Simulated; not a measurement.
# K2La2Ti2O8, PBEsol: a self-consistent calculation at fixed positions

Program: an electronic-structure code (development build), plane waves with its own PAW datasets. The cell is a slab in vacuum. It was generated, and needn't be a real material.

## Input

Lengths are in Å, energies in eV and positions fractional. Keys for the starting density, mixing and convergence are left out.

```yaml
crystal:
  lattice:
    - [3.881382, 0.0, 0.0]
    - [0.170101, 13.620315, 0.0]
    - [0.0, 0.0, 16.46980082]
  atoms:
    - { symbol: K, position: [0.256124, 0.612648, 0.56774473] }
    - { symbol: K, position: [0.768363, 0.402134, 0.43751863] }
    - { symbol: La, position: [0.282192, 0.910149, 0.55744141] }
    - { symbol: La, position: [0.75114, 0.110518, 0.43985446] }
    - { symbol: Ti, position: [0.735518, 0.74107, 0.43977597] }
    - { symbol: Ti, position: [0.255525, 0.256415, 0.56422626] }
    - { symbol: O, position: [0.228347, 0.774421, 0.44045672] }
    - { symbol: O, position: [0.767433, 0.779309, 0.55126788] }
    - { symbol: O, position: [0.756599, 0.22888, 0.55535766] }
    - { symbol: O, position: [0.242488, 0.228933, 0.43643109] }
    - { symbol: O, position: [0.288868, 0.404323, 0.55611916] }
    - { symbol: O, position: [0.777846, 0.616731, 0.44144237] }
    - { symbol: O, position: [0.262187, 0.07097, 0.55271843] }
    - { symbol: O, position: [0.755817, 0.938027, 0.43225528] }
kpoints:
  mp_grid: { grid: [5, 2, 1], shift: [0.0, 0.5, 0.0] }
magnetization:
  spin_polarized: false
scf:
  occupations: { method: fermi_dirac }
hamiltonian:
  pseudopotentials: { kind: paw }
  xc: pbesol
basis:
  ecutwfc: 420
```

## Result

- Free energy: -24801.8423 eV per cell, -1771.5602 eV per atom (its zero depends on the PAW datasets)
- Energy extrapolated to zero smearing: -24801.8400 eV per cell
- Valence electrons: 112
- k-points at the start of the run: 5
- Spin: not polarised

Electrons near each atom are the smooth valence density's integral over a sphere (radii in Å: K 1.40, La 1.40, Ti 1.40, O 0.95). The spheres may overlap, only waves up to 11 Å⁻¹ are summed, and the values aren't ionic charges.

| Atom | Electrons |
|---|---|
| K 1 | 7.83 |
| K 2 | 7.83 |
| La 3 | 8.23 |
| La 4 | 8.22 |
| Ti 5 | 12.04 |
| Ti 6 | 11.06 |
| O 7 | 5.63 |
| O 8 | 5.60 |
| O 9 | 5.65 |
| O 10 | 5.55 |
| O 11 | 5.47 |
| O 12 | 5.67 |
| O 13 | 5.58 |
| O 14 | 5.48 |

Long-wave Fourier components of the smooth valence density, as its integral over the cell times exp(-iG·r), in electrons:

| h k l | d, Å | Re | Im |
|---|---|---|---|
| 0 0 1 | 16.470 | -102 | -0.93 |
| 0 1 0 | 13.620 | 7.00 | -0.11 |
| 0 1 1 | 10.496 | -1.51 | -0.52 |
| 0 1 -1 | 10.496 | -11.3 | 0.59 |
| 0 0 2 | 8.235 | 75.9 | 1.45 |
| 0 1 2 | 7.047 | -4.23 | 0.90 |
| 0 1 -2 | 7.047 | 13.9 | -0.57 |
| 0 2 0 | 6.810 | -23.4 | -1.24 |
| 0 2 1 | 6.293 | 20.2 | 1.63 |
| 0 2 -1 | 6.293 | 23.0 | 0.56 |
| 0 0 3 | 5.490 | -40.6 | -1.31 |
| 0 2 2 | 5.248 | -14.2 | -1.69 |
| 0 2 -2 | 5.248 | -19.0 | 0.26 |
| 0 1 3 | 5.092 | 9.00 | -0.77 |

This state isn't known to be the ground state.
